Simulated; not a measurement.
# O2Pr2F2, PBE: a self-consistent calculation at fixed positions

Program: an electronic-structure code (development build), plane waves with its own PAW datasets. The cell is a known structure type with other elements put in, at an estimated volume. It was generated, and needn't be a real material.

## Input

Lengths are in Å, energies in eV and positions fractional. Keys for the starting density, mixing and convergence are left out.

```yaml
crystal:
  lattice:
    - [2.010809, 3.482814, 0.0]
    - [-2.010809, 3.482814, 0.0]
    - [0.0, -2.321876, 6.661127]
  atoms:
    - { symbol: O, position: [0.1218, 0.1218, 0.3654] }
    - { symbol: O, position: [0.8782, 0.8782, 0.6346] }
    - { symbol: Pr, position: [0.2424, 0.2424, 0.7272] }
    - { symbol: Pr, position: [0.7576, 0.7576, 0.2728] }
    - { symbol: F, position: [0.3701, 0.3701, 0.1103] }
    - { symbol: F, position: [0.6299, 0.6299, 0.8897] }
kpoints:
  mp_grid: { grid: [5, 5, 3], shift: [0.0, 0.0, 0.0] }
magnetization:
  spin_polarized: false
scf:
  occupations: { method: fermi_dirac }
  lower_state_search: "off"
hamiltonian:
  pseudopotentials: { kind: paw }
  xc: pbe
basis:
  ecutwfc: 420
```

## Result

- Free energy: -16631.3038 eV per cell, -2771.8840 eV per atom (its zero depends on the PAW datasets)
- Energy extrapolated to zero smearing: -16630.8301 eV per cell
- Valence electrons: 52
- k-points at the start of the run: 24
- Spin: not polarised

Electrons near each atom are the smooth valence density's integral over a sphere (radii in Å: O 0.95, Pr 1.40, F 0.96). The spheres may overlap, only waves up to 11 Å⁻¹ are summed, and the values aren't ionic charges.

| Atom | Electrons |
|---|---|
| O 1 | 5.67 |
| O 2 | 5.67 |
| Pr 3 | 10.40 |
| Pr 4 | 10.40 |
| F 5 | 6.72 |
| F 6 | 6.72 |

Long-wave Fourier components of the smooth valence density, as its integral over the cell times exp(-iG·r), in electrons:

| h k l | d, Å | Re | Im |
|---|---|---|---|
| 0 0 1 | 6.661 | -0.40 | 0.00 |
| 1 1 -1 | 3.431 | -0.23 | 0.00 |
| 0 1 0 | 3.431 | -0.23 | 0.00 |
| 1 0 0 | 3.431 | -0.23 | 0.00 |
| 0 0 2 | 3.331 | -11.5 | 0.00 |
| 1 1 0 | 3.289 | -13.0 | 0.00 |
| 0 1 -1 | 3.289 | -13.0 | 0.00 |
| 1 0 -1 | 3.289 | -13.0 | 0.00 |
| 1 1 -2 | 2.857 | -9.16 | 0.00 |
| 0 1 1 | 2.857 | -9.16 | 0.00 |
| 1 0 1 | 2.857 | -9.16 | 0.00 |
| 1 1 1 | 2.626 | 1.80 | 0.00 |
| 0 1 -2 | 2.626 | 1.80 | 0.00 |
| 1 0 -2 | 2.626 | 1.80 | 0.00 |

This state isn't known to be the ground state.
